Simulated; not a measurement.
# TmLiK2F6, LDA: a self-consistent calculation at fixed positions

Program: an electronic-structure code (development build), plane waves with its own PAW datasets. The cell is a known structure type with other elements put in, at an estimated volume. It was generated, and needn't be a real material.

## Input

Lengths are in Å, energies in eV and positions fractional. Keys for the starting density, mixing and convergence are left out.

```yaml
crystal:
  lattice:
    - [0.0, 4.26396197, 4.26396197]
    - [4.26396197, 0.0, 4.26396197]
    - [4.26396197, 4.26396197, 0.0]
  atoms:
    - { symbol: Tm, position: [0.0, 0.0, 0.0], spin: 2.0 }
    - { symbol: Li, position: [0.5, 0.5, 0.5] }
    - { symbol: K, position: [0.25, 0.25, 0.25] }
    - { symbol: K, position: [0.75, 0.75, 0.75] }
    - { symbol: F, position: [0.740386759, 0.259613241, 0.259613241] }
    - { symbol: F, position: [0.259613241, 0.740386759, 0.740386759] }
    - { symbol: F, position: [0.259613241, 0.740386759, 0.259613241] }
    - { symbol: F, position: [0.740386759, 0.259613241, 0.740386759] }
    - { symbol: F, position: [0.259613241, 0.259613241, 0.740386759] }
    - { symbol: F, position: [0.740386759, 0.740386759, 0.259613241] }
kpoints:
  mp_grid: { grid: [4, 4, 4], shift: [0.0, 0.0, 0.0] }
magnetization:
  spin_polarized: true
scf:
  occupations: { method: fermi_dirac }
hamiltonian:
  pseudopotentials: { kind: paw }
  xc: lda
basis:
  ecutwfc: 420
```

## Result

- Free energy: -20654.1043 eV per cell, -2065.4104 eV per atom (its zero depends on the PAW datasets)
- Energy extrapolated to zero smearing: -20653.9224 eV per cell
- Valence electrons: 86
- k-points at the start of the run: 8
- Spin: collinear
- Total spin moment of the cell: about 2.0 μB

Electrons near each atom are the smooth valence density's integral over a sphere (radii in Å: Tm 1.40, Li 1.40, K 1.40, F 0.96). The spheres may overlap, only waves up to 11 Å⁻¹ are summed, and the values aren't ionic charges. The spin moments are the program's own, from other spheres that don't overlap.

| Atom | Electrons | Spin moment, μB |
|---|---|---|
| Tm 1 | 20.87 | 1.87 |
| Li 2 | 3.31 | 0.00 |
| K 3 | 7.80 | 0.00 |
| K 4 | 7.80 | 0.00 |
| F 5 | 6.66 | 0.02 |
| F 6 | 6.66 | 0.02 |
| F 7 | 6.66 | 0.02 |
| F 8 | 6.66 | 0.02 |
| F 9 | 6.66 | 0.02 |
| F 10 | 6.66 | 0.02 |

Long-wave Fourier components of the smooth valence density, as its integral over the cell times exp(-iG·r), in electrons:

| h k l | d, Å | Re | Im |
|---|---|---|---|
| 0 0 1 | 4.924 | 14.5 | 0.00 |
| 0 1 0 | 4.924 | 14.5 | 0.00 |
| 1 0 0 | 4.924 | 14.5 | 0.00 |
| 1 1 1 | 4.924 | 14.5 | 0.00 |
| 0 1 1 | 4.264 | 20.3 | 0.00 |
| 1 0 1 | 4.264 | 20.3 | 0.00 |
| 1 1 0 | 4.264 | 20.3 | 0.00 |
| 0 1 -1 | 3.015 | 16.7 | 0.00 |
| 1 0 -1 | 3.015 | 16.7 | 0.00 |
| 1 1 2 | 3.015 | 16.7 | 0.00 |
| 1 2 1 | 3.015 | 16.7 | 0.00 |
| 1 -1 0 | 3.015 | 16.7 | 0.00 |
| 2 1 1 | 3.015 | 16.7 | 0.00 |
| 0 1 2 | 2.571 | 13.1 | 0.00 |

This state isn't known to be the ground state. An open f shell has many self-consistent states, and a run often ends in a higher one.
